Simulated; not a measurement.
# TbN, PBE: a self-consistent calculation at fixed positions

Program: an electronic-structure code (development build), plane waves with its own PAW datasets. The cell is a known structure type with other elements put in, at an estimated volume. It was generated, and needn't be a real material.

## Input

Lengths are in Å, energies in eV and positions fractional. Keys for the starting density, mixing and convergence are left out.

```yaml
crystal:
  lattice:
    - [0.0, 2.506445, 2.506445]
    - [2.506445, 0.0, 2.506445]
    - [2.506445, 2.506445, 0.0]
  atoms:
    - { symbol: Tb, position: [0.0, 0.0, 0.0] }
    - { symbol: "N", position: [0.5, 0.5, 0.5] }
kpoints:
  mp_grid: { grid: [6, 6, 6], shift: [0.0, 0.0, 0.0] }
magnetization:
  spin_polarized: false
scf:
  occupations: { method: fermi_dirac, width: 0.0106 }
  lower_state_search: "off"
hamiltonian:
  pseudopotentials: { kind: paw }
  xc: pbe
basis:
  ecutwfc: 420
```

## Result

- Free energy: -10324.9586 eV per cell, -5162.4793 eV per atom (its zero depends on the PAW datasets)
- Energy extrapolated to zero smearing: -10324.9504 eV per cell
- Valence electrons: 24
- k-points at the start of the run: 16
- Spin: not polarised

Electrons near each atom are the smooth valence density's integral over a sphere (radii in Å: Tb 1.40, N 1.02). The spheres may overlap, only waves up to 11 Å⁻¹ are summed, and the values aren't ionic charges.

| Atom | Electrons |
|---|---|
| Tb 1 | 16.91 |
| N 2 | 4.72 |

Long-wave Fourier components of the smooth valence density, as its integral over the cell times exp(-iG·r), in electrons:

| h k l | d, Å | Re | Im |
|---|---|---|---|
| 0 0 1 | 2.894 | 7.93 | 0.00 |
| 0 1 0 | 2.894 | 7.93 | 0.00 |
| 1 0 0 | 2.894 | 7.93 | 0.00 |
| 1 1 1 | 2.894 | 7.93 | 0.00 |
| 0 1 1 | 2.506 | 12.9 | 0.00 |
| 1 0 1 | 2.506 | 12.9 | 0.00 |
| 1 1 0 | 2.506 | 12.9 | 0.00 |
| 1 2 1 | 1.772 | 7.91 | 0.00 |
| 2 1 1 | 1.772 | 7.91 | 0.00 |
| 0 1 -1 | 1.772 | 7.91 | 0.00 |
| 1 0 -1 | 1.772 | 7.91 | 0.00 |
| 1 1 2 | 1.772 | 7.91 | 0.00 |
| 1 -1 0 | 1.772 | 7.91 | 0.00 |
| 0 1 2 | 1.511 | 3.75 | 0.00 |

A later search on this cell and these settings reached a state 1.0 meV per atom lower, so the state above isn't the ground state.
